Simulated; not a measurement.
# Rh6V2, PBE with spin-orbit coupling: a self-consistent calculation at fixed positions

Program: an electronic-structure code (development build), plane waves with its own PAW datasets. The cell is a crystal's, with a point defect. It was generated, and needn't be a real material.

## Input

Lengths are in Å, energies in eV and positions fractional. Keys for the starting density, mixing and convergence are left out.

```yaml
crystal:
  lattice:
    - [3.692476, -0.007079, -3.64445]
    - [-0.014531, 3.686307, -0.007451]
    - [3.682532, -0.021982, 3.634506]
  atoms:
    - { symbol: Rh, position: [0.248446, 0.504182, 0.745863], spin: 1, spin_axis: [0.71173, -0.00425, 0.70244] }
    - { symbol: Rh, position: [0.752627, 0.509277, 0.254556], spin: 1, spin_axis: [0.71173, -0.00425, 0.70244] }
    - { symbol: V, position: [0.99734, 0.00408, 0.499694], spin: 2, spin_axis: [0.71173, -0.00425, 0.70244] }
    - { symbol: Rh, position: [0.497001, 0.004186, 0.004267], spin: 1, spin_axis: [0.71173, -0.00425, 0.70244] }
    - { symbol: Rh, position: [0.245385, 0.511077, 0.248659], spin: 1, spin_axis: [0.71173, -0.00425, 0.70244] }
    - { symbol: Rh, position: [0.752735, 0.507791, 0.75103], spin: 1, spin_axis: [0.71173, -0.00425, 0.70244] }
    - { symbol: Rh, position: [0.991918, 0.996229, 0.003313], spin: 1, spin_axis: [0.71173, -0.00425, 0.70244] }
    - { symbol: V, position: [0.489135, 0.005088, 0.506395], spin: 2, spin_axis: [0.71173, -0.00425, 0.70244] }
kpoints:
  mp_grid: { grid: [4, 5, 4], shift: [0.5, 0.5, 0.0] }
magnetization:
  noncollinear: true
  spin_orbit: true
scf:
  occupations: { method: fermi_dirac, width: 0.0257 }
hamiltonian:
  pseudopotentials: { kind: paw_fr }
  xc: pbe
basis:
  ecutwfc: 420
```

## Result

- Free energy: -44253.9102 eV per cell, -5531.7388 eV per atom (its zero depends on the PAW datasets)
- Energy extrapolated to zero smearing: -44253.8968 eV per cell
- Valence electrons: 128
- k-points at the start of the run: 80
- Spin: spinor wavefunctions, with every site's spin moment under 0.01 μB

Electrons near each atom are the smooth valence density's integral over a sphere (radii in Å: Rh 1.40, V 1.40). The spheres may overlap, only waves up to 11 Å⁻¹ are summed, and the values aren't ionic charges.

| Atom | Electrons |
|---|---|
| Rh 1 | 16.81 |
| Rh 2 | 16.82 |
| V 3 | 12.79 |
| Rh 4 | 16.77 |
| Rh 5 | 16.82 |
| Rh 6 | 16.81 |
| Rh 7 | 16.82 |
| V 8 | 12.75 |

Long-wave Fourier components of the smooth valence density, as the integral over the cell of the density times exp(-iG·r), in electrons:

| h k l | d, Å | Re | Im |
|---|---|---|---|
| 1 0 0 | 5.188 | 1.05 | -0.11 |
| 0 0 1 | 5.173 | 6.17 | -0.26 |
| 1 0 1 | 3.687 | -0.02 | 0.27 |
| 0 1 0 | 3.686 | -5.64 | 1.94 |
| 1 0 -1 | 3.639 | -0.08 | 1.39 |
| 0 1 -1 | 3.014 | 4.59 | 0.65 |
| 1 -1 0 | 3.009 | -0.61 | -0.73 |
| 1 1 0 | 3.001 | -0.92 | 0.53 |
| 0 1 1 | 2.990 | 5.70 | 0.21 |
| 1 -1 1 | 2.617 | -0.04 | 0.54 |
| 1 1 1 | 2.597 | 0.01 | 0.74 |
| 1 1 -1 | 2.595 | -0.05 | 1.55 |
| 2 0 0 | 2.594 | -4.04 | 2.47 |
| 0 0 2 | 2.587 | -3.75 | -1.45 |

This state isn't known to be the ground state.
